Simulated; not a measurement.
# Mn10Sb6, r2SCAN: a self-consistent calculation at fixed positions

Program: an electronic-structure code (development build), plane waves with its own PAW datasets. The cell is a known structure type with other elements put in, at an estimated volume. It was generated, and needn't be a real material.

## Input

Lengths are in Å, energies in eV and positions fractional. Keys for the starting density, mixing and convergence are left out.

```yaml
crystal:
  lattice:
    - [3.788024, 6.531436, 0.0]
    - [3.788024, -6.531436, 0.0]
    - [0.0, 0.0, -5.264831]
  atoms:
    - { symbol: Mn, position: [0.33255, 0.66745, 0.0] }
    - { symbol: Mn, position: [0.66745, 0.33255, 0.5] }
    - { symbol: Mn, position: [0.66745, 0.33255, 0.0] }
    - { symbol: Mn, position: [0.33255, 0.66745, 0.5] }
    - { symbol: Mn, position: [0.7627, 0.7627, 0.75] }
    - { symbol: Mn, position: [0.2373, 0.2373, 0.25] }
    - { symbol: Mn, position: [0.23427, 0.99973, 0.75] }
    - { symbol: Mn, position: [0.76573, 0.00027, 0.25] }
    - { symbol: Mn, position: [0.99973, 0.23427, 0.75] }
    - { symbol: Mn, position: [0.00027, 0.76573, 0.25] }
    - { symbol: Sb, position: [0.5991, 0.5991, 0.25] }
    - { symbol: Sb, position: [0.4009, 0.4009, 0.75] }
    - { symbol: Sb, position: [0.00073, 0.40053, 0.25] }
    - { symbol: Sb, position: [0.99927, 0.59947, 0.75] }
    - { symbol: Sb, position: [0.40053, 0.00073, 0.25] }
    - { symbol: Sb, position: [0.59947, 0.99927, 0.75] }
kpoints:
  mp_grid: { grid: [3, 3, 4], shift: [0.5, 0.5, 0.5] }
magnetization:
  spin_polarized: false
scf:
  occupations: { method: fermi_dirac, width: 0.0113 }
  lower_state_search: "off"
hamiltonian:
  pseudopotentials: { kind: paw }
  xc: r2scan
basis:
  ecutwfc: 500
```

## Result

- Free energy: -78018.9674 eV per cell, -4876.1855 eV per atom (its zero depends on the PAW datasets)
- Energy extrapolated to zero smearing: -78018.9620 eV per cell
- Valence electrons: 240
- k-points at the start of the run: 8
- Spin: not polarised

Electrons near each atom are the smooth valence density's integral over a sphere (radii in Å: Mn 1.40, Sb 1.40). The spheres may overlap, only waves up to 11 Å⁻¹ are summed, and the values aren't ionic charges.

| Atom | Electrons |
|---|---|
| Mn 1 | 14.78 |
| Mn 2 | 14.78 |
| Mn 3 | 14.78 |
| Mn 4 | 14.78 |
| Mn 5 | 14.34 |
| Mn 6 | 14.34 |
| Mn 7 | 14.31 |
| Mn 8 | 14.31 |
| Mn 9 | 14.31 |
| Mn 10 | 14.31 |
| Sb 11 | 13.38 |
| Sb 12 | 13.38 |
| Sb 13 | 13.39 |
| Sb 14 | 13.39 |
| Sb 15 | 13.39 |
| Sb 16 | 13.39 |

Long-wave Fourier components of the smooth valence density, as its integral over the cell times exp(-iG·r), in electrons:

| h k l | d, Å | Re | Im |
|---|---|---|---|
| 0 1 0 | 6.554 | -11.1 | 0.00 |
| 1 0 0 | 6.554 | -11.1 | 0.00 |
| 1 -1 0 | 6.531 | -11.2 | 0.00 |
| 0 1 1 | 4.104 | -0.23 | 0.00 |
| 0 1 -1 | 4.104 | 0.23 | 0.00 |
| 1 0 1 | 4.104 | -0.23 | 0.00 |
| 1 0 -1 | 4.104 | 0.23 | 0.00 |
| 1 1 0 | 3.788 | 1.47 | 0.00 |
| 1 -2 0 | 3.775 | 1.04 | 0.00 |
| 2 -1 0 | 3.775 | 1.04 | 0.00 |
| 0 2 0 | 3.277 | -12.5 | 0.00 |
| 2 0 0 | 3.277 | -12.5 | 0.00 |
| 2 -2 0 | 3.266 | -11.7 | 0.00 |
| 1 1 1 | 3.075 | 0.55 | 0.00 |

This state isn't known to be the ground state.
